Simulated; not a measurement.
# Sc4F3N4, PBE: a self-consistent calculation at fixed positions

Program: an electronic-structure code (development build), plane waves with its own PAW datasets. The cell is a crystal's, with a point defect. It was generated, and needn't be a real material.

## Input

Lengths are in Å, energies in eV and positions fractional. Keys for the starting density, mixing and convergence are left out.

```yaml
crystal:
  lattice:
    - [5.020453, 0.005599, 0.018454]
    - [0.005577, 5.081347, -0.0254]
    - [-0.840676, -0.026486, 5.071528]
  atoms:
    - { symbol: Sc, position: [0.302172, 0.028114, 0.219557] }
    - { symbol: Sc, position: [0.690545, 0.549519, 0.29526] }
    - { symbol: Sc, position: [0.707358, 0.961253, 0.792573] }
    - { symbol: Sc, position: [0.302791, 0.458878, 0.709552] }
    - { symbol: F, position: [0.462333, 0.737014, 0.474577] }
    - { symbol: F, position: [0.545403, 0.253531, 0.507263] }
    - { symbol: F, position: [0.434768, 0.747674, 0.982273] }
    - { symbol: "N", position: [0.061297, 0.339843, 0.344619] }
    - { symbol: "N", position: [0.959254, 0.817634, 0.186274] }
    - { symbol: "N", position: [0.963211, 0.692274, 0.652442] }
    - { symbol: "N", position: [0.045413, 0.188513, 0.837602] }
kpoints:
  mp_grid: { grid: [4, 4, 4], shift: [0.5, 0.5, 0.5] }
magnetization:
  spin_polarized: false
scf:
  occupations: { method: gaussian, width: 0.0581 }
  lower_state_search: "off"
hamiltonian:
  pseudopotentials: { kind: paw }
  xc: pbe
total_charge: -1
basis:
  ecutwfc: 420
```

## Result

- Free energy: -12498.9832 eV per cell, -1136.2712 eV per atom (its zero depends on the PAW datasets)
- Energy extrapolated to zero smearing: -12498.9781 eV per cell
- Valence electrons: 86
- k-points at the start of the run: 32
- Spin: not polarised

Electrons near each atom are the smooth valence density's integral over a sphere (radii in Å: Sc 1.40, F 0.96, N 1.02). The spheres may overlap, only waves up to 11 Å⁻¹ are summed, and the values aren't ionic charges.

| Atom | Electrons |
|---|---|
| Sc 1 | 10.33 |
| Sc 2 | 10.60 |
| Sc 3 | 10.21 |
| Sc 4 | 10.47 |
| F 5 | 6.91 |
| F 6 | 6.86 |
| F 7 | 6.85 |
| N 8 | 4.72 |
| N 9 | 4.74 |
| N 10 | 4.74 |
| N 11 | 4.72 |

Long-wave Fourier components of the smooth valence density, as its integral over the cell times exp(-iG·r), in electrons:

| h k l | d, Å | Re | Im |
|---|---|---|---|
| 0 1 0 | 5.081 | -0.92 | 7.64 |
| 0 0 1 | 5.074 | -7.94 | -0.46 |
| 1 0 0 | 4.956 | -11.6 | -3.00 |
| 1 0 -1 | 3.868 | 6.08 | -2.77 |
| 0 1 -1 | 3.609 | 8.80 | 5.13 |
| 0 1 1 | 3.573 | 13.1 | 5.17 |
| 1 1 0 | 3.549 | -4.43 | -4.32 |
| 1 -1 0 | 3.547 | 6.44 | 5.96 |
| 1 0 1 | 3.292 | 4.82 | -1.50 |
| 1 1 -1 | 3.090 | 22.5 | -6.06 |
| 1 -1 -1 | 3.066 | 21.6 | 5.75 |
| 1 -1 1 | 2.771 | -19.1 | 5.69 |
| 1 1 1 | 2.755 | -19.9 | -4.51 |
| 0 2 0 | 2.541 | -3.14 | 0.33 |

This state isn't known to be the ground state.
